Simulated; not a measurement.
# Mg4Sn4Sr4, a composed functional: a self-consistent calculation at fixed positions

Program: an electronic-structure code (development build), plane waves with its own PAW datasets. The cell is strained, with displaced atoms. It was generated, and needn't be a real material.

## Input

Lengths are in Å, energies in eV and positions fractional. Keys for the starting density, mixing and convergence are left out.

```yaml
crystal:
  lattice:
    - [8.05263, 0.392878, 0.163933]
    - [0.236303, 4.968981, -0.033496]
    - [0.175356, -0.059572, 8.321608]
  atoms:
    - { symbol: Mg, position: [0.679631, 0.236109, 0.104659] }
    - { symbol: Mg, position: [0.836452, 0.75183, 0.595785] }
    - { symbol: Mg, position: [0.115796, 0.268383, 0.43059] }
    - { symbol: Mg, position: [0.401152, 0.783469, 0.895477] }
    - { symbol: Sn, position: [0.329349, 0.24842, 0.126584] }
    - { symbol: Sn, position: [0.27021, 0.737711, 0.644566] }
    - { symbol: Sn, position: [0.82276, 0.30538, 0.379418] }
    - { symbol: Sn, position: [0.718972, 0.748859, 0.916881] }
    - { symbol: Sr, position: [0.510957, 0.263585, 0.704146] }
    - { symbol: Sr, position: [0.924349, 0.778905, 0.184701] }
    - { symbol: Sr, position: [0.009668, 0.284645, 0.805241] }
    - { symbol: Sr, position: [0.488258, 0.817527, 0.336166] }
kpoints:
  mp_grid: { grid: [3, 4, 2], shift: [0.0, 0.5, 0.5] }
magnetization:
  spin_polarized: false
scf:
  occupations: { method: fermi_dirac, width: 0.0112 }
  lower_state_search: "off"
hamiltonian:
  pseudopotentials: { kind: paw }
  xc: { exchange: { rpbe: 0.77, pbe: 0.23 }, correlation: vwn5 }
basis:
  ecutwfc: 420
```

## Result

- Free energy: -46478.3239 eV per cell, -3873.1937 eV per atom (its zero depends on the PAW datasets)
- Energy extrapolated to zero smearing: -46478.3239 eV per cell
- Valence electrons: 136
- k-points at the start of the run: 12
- Spin: not polarised

Electrons near each atom are the smooth valence density's integral over a sphere (radii in Å: Mg 1.40, Sn 1.40, Sr 1.40). The spheres may overlap, only waves up to 11 Å⁻¹ are summed, and the values aren't ionic charges.

| Atom | Electrons |
|---|---|
| Mg 1 | 9.10 |
| Mg 2 | 8.92 |
| Mg 3 | 9.05 |
| Mg 4 | 9.24 |
| Sn 5 | 12.40 |
| Sn 6 | 12.54 |
| Sn 7 | 12.63 |
| Sn 8 | 12.61 |
| Sr 9 | 8.14 |
| Sr 10 | 8.21 |
| Sr 11 | 8.08 |
| Sr 12 | 8.13 |

Long-wave Fourier components of the smooth valence density, as the integral over the cell of the density times exp(-iG·r), in electrons:

| h k l | d, Å | Re | Im |
|---|---|---|---|
| 0 0 1 | 8.316 | 1.06 | 0.94 |
| 1 0 0 | 8.019 | -5.40 | 8.13 |
| 1 0 1 | 5.899 | -8.51 | 1.08 |
| 1 0 -1 | 5.654 | -23.1 | 8.99 |
| 0 1 0 | 4.951 | -1.06 | 0.06 |
| 1 1 0 | 4.407 | -9.59 | -9.63 |
| 0 1 -1 | 4.286 | 27.7 | 4.64 |
| 0 1 1 | 4.223 | -18.4 | -0.19 |
| 0 0 2 | 4.158 | -2.27 | -0.93 |
| 1 -1 0 | 4.042 | -3.16 | 5.68 |
| 2 0 0 | 4.010 | -14.7 | 20.4 |
| 1 1 1 | 3.908 | -5.58 | 11.3 |
| 1 1 -1 | 3.881 | -9.99 | 3.81 |
| 1 0 2 | 3.757 | -9.12 | 10.3 |

This state isn't known to be the ground state.
